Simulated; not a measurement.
# HSb, a composed functional: a self-consistent calculation at fixed positions

Program: an electronic-structure code (development build), plane waves with its own PAW datasets. The cell is a known structure type with other elements put in, then strained and with its atoms displaced. It was generated, and needn't be a real material.

## Input

Lengths are in Å, energies in eV and positions fractional. Keys for the starting density, mixing and convergence are left out.

```yaml
crystal:
  lattice:
    - [-0.004859, 2.90857, 2.907571]
    - [2.901149, -3.1e-05, 2.902743]
    - [2.906624, 2.909217, -0.005506]
  atoms:
    - { symbol: H, position: [0.012587, 0.008324, 0.98579] }
    - { symbol: Sb, position: [0.242454, 0.244729, 0.239391] }
kpoints:
  mp_grid: { grid: [3, 3, 3], shift: [0, 0, 0] }
magnetization:
  spin_polarized: false
scf:
  occupations: { method: gaussian, width: 0.288 }
hamiltonian:
  pseudopotentials: { kind: paw }
  xc:
    exchange: pbe
    correlation: pbe
    exx: { coeff: 0.185, omega: 0.125 }
basis:
  ecutwfc: 420
```

## Result

The hybrid ran on the mesh above. Its free energy and density were then corrected to a 5×5×5 mesh, by adding the change that a PBE run showed between the two meshes.

- Free energy: -6501.2418 eV per cell, -3250.6209 eV per atom (its zero depends on the PAW datasets)
- Valence electrons: 16
- k-points at the start of the run: 14
- Spin: not polarised

Electrons near each atom are the smooth valence density's integral over a sphere (radii in Å: H 0.66, Sb 1.40). The spheres may overlap, only waves up to 11 Å⁻¹ are summed, and the values aren't ionic charges.

| Atom | Electrons |
|---|---|
| H 1 | 0.49 |
| Sb 2 | 12.69 |

Long-wave Fourier components of the smooth valence density, as its integral over the cell times exp(-iG·r), in electrons:

| h k l | d, Å | Re | Im |
|---|---|---|---|
| 0 0 1 | 3.362 | 1.33 | -9.46 |
| 1 0 0 | 3.361 | 1.14 | -9.58 |
| 0 1 0 | 3.354 | 1.00 | -9.56 |
| 1 1 1 | 3.353 | -0.70 | 9.40 |
| 1 0 1 | 2.909 | -7.87 | -0.97 |
| 1 1 0 | 2.908 | -7.90 | -0.78 |
| 0 1 1 | 2.906 | -7.87 | -0.83 |
| 1 0 -1 | 2.059 | 6.47 | -0.19 |
| 0 1 -1 | 2.057 | 6.47 | -0.26 |
| 2 1 1 | 2.056 | 6.35 | 1.12 |
| 1 1 2 | 2.056 | 6.33 | 1.30 |
| 1 -1 0 | 2.056 | 6.47 | 0.07 |
| 1 2 1 | 2.052 | 6.35 | 1.04 |
| 1 1 -1 | 1.755 | 0.31 | -5.06 |

This state isn't known to be the ground state.
